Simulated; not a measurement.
# Co2RbO6Na7, PBE: a self-consistent calculation at fixed positions

Program: an electronic-structure code (development build), plane waves with its own PAW datasets. The cell is strained, with displaced atoms. It was generated, and needn't be a real material.

## Input

Lengths are in Å, energies in eV and positions fractional. Keys for the starting density, mixing and convergence are left out.

```yaml
crystal:
  lattice:
    - [-0.091919, 4.241093, -0.069305]
    - [5.854815, -2.234468, 0.088706]
    - [0.101572, 0.165662, -10.696063]
  atoms:
    - { symbol: Co, position: [0.589672, 0.16365, 0.747505] }
    - { symbol: Co, position: [0.417648, 0.801932, 0.247845] }
    - { symbol: Rb, position: [0.003827, 0.001296, 0.994581] }
    - { symbol: O, position: [0.654991, 0.366234, 0.601572] }
    - { symbol: O, position: [0.3208, 0.639787, 0.382107] }
    - { symbol: O, position: [0.303537, 0.633523, 0.101642] }
    - { symbol: O, position: [0.680722, 0.362097, 0.893878] }
    - { symbol: Na, position: [0.282032, 0.542558, 0.89789] }
    - { symbol: Na, position: [0.718631, 0.442446, 0.105041] }
    - { symbol: Na, position: [0.482077, 0.011542, 0.503378] }
    - { symbol: Na, position: [0.851341, 0.717863, 0.717293] }
    - { symbol: Na, position: [0.166787, 0.309849, 0.276826] }
    - { symbol: O, position: [0.400607, 0.857256, 0.744562] }
    - { symbol: O, position: [0.605273, 0.16952, 0.271147] }
    - { symbol: Na, position: [0.208419, 0.448477, 0.60249] }
    - { symbol: Na, position: [0.753933, 0.519476, 0.409369] }
kpoints:
  mp_grid: { grid: [5, 3, 2], shift: [0.0, 0.5, 0.0] }
magnetization:
  spin_polarized: true
scf:
  occupations: { method: fermi_dirac }
hamiltonian:
  pseudopotentials: { kind: paw }
  xc: pbe
basis:
  ecutwfc: 420
```

## Result

- Free energy: -27332.2023 eV per cell, -1708.2626 eV per atom (its zero depends on the PAW datasets)
- Energy extrapolated to zero smearing: -27332.1637 eV per cell
- Valence electrons: 142
- k-points at the start of the run: 16
- Spin: collinear
- Total spin moment of the cell: about -0.1 μB

Electrons near each atom are the smooth valence density's integral over a sphere (radii in Å: Co 1.39, Rb 1.40, O 0.95, Na 1.40). The spheres may overlap, only waves up to 11 Å⁻¹ are summed, and the values aren't ionic charges. The spin moments are the program's own, from other spheres that don't overlap.

| Atom | Electrons | Spin moment, μB |
|---|---|---|
| Co 1 | 17.02 | 2.12 |
| Co 2 | 17.18 | -2.14 |
| Rb 3 | 7.46 | 0.00 |
| O 4 | 5.64 | 0.12 |
| O 5 | 5.71 | -0.21 |
| O 6 | 5.60 | -0.20 |
| O 7 | 5.57 | 0.18 |
| Na 8 | 8.43 | 0.00 |
| Na 9 | 8.43 | 0.00 |
| Na 10 | 8.31 | 0.00 |
| Na 11 | 8.44 | 0.00 |
| Na 12 | 8.53 | 0.00 |
| O 13 | 5.64 | 0.19 |
| O 14 | 5.55 | -0.10 |
| Na 15 | 8.52 | 0.00 |
| Na 16 | 8.53 | 0.00 |

Long-wave Fourier components of the smooth valence density, as its integral over the cell times exp(-iG·r), in electrons:

| h k l | d, Å | Re | Im |
|---|---|---|---|
| 0 0 1 | 10.693 | -4.73 | 0.47 |
| 0 1 0 | 5.805 | -16.4 | -1.82 |
| 0 0 2 | 5.346 | -26.9 | -0.35 |
| 0 1 1 | 5.104 | 12.3 | 7.22 |
| 0 1 -1 | 5.099 | -13.3 | -3.32 |
| 1 -1 0 | 4.034 | -34.0 | 0.71 |
| 0 1 2 | 3.935 | -13.7 | -2.66 |
| 0 1 -2 | 3.930 | -11.8 | -2.46 |
| 1 0 0 | 3.928 | -36.0 | -0.92 |
| 1 -1 1 | 3.812 | 25.9 | 2.09 |
| 1 -1 -1 | 3.738 | -9.27 | 3.55 |
| 1 0 1 | 3.723 | -5.74 | 0.52 |
| 1 0 -1 | 3.652 | 22.9 | -2.12 |
| 0 0 3 | 3.564 | 7.35 | 1.49 |

This state isn't known to be the ground state.
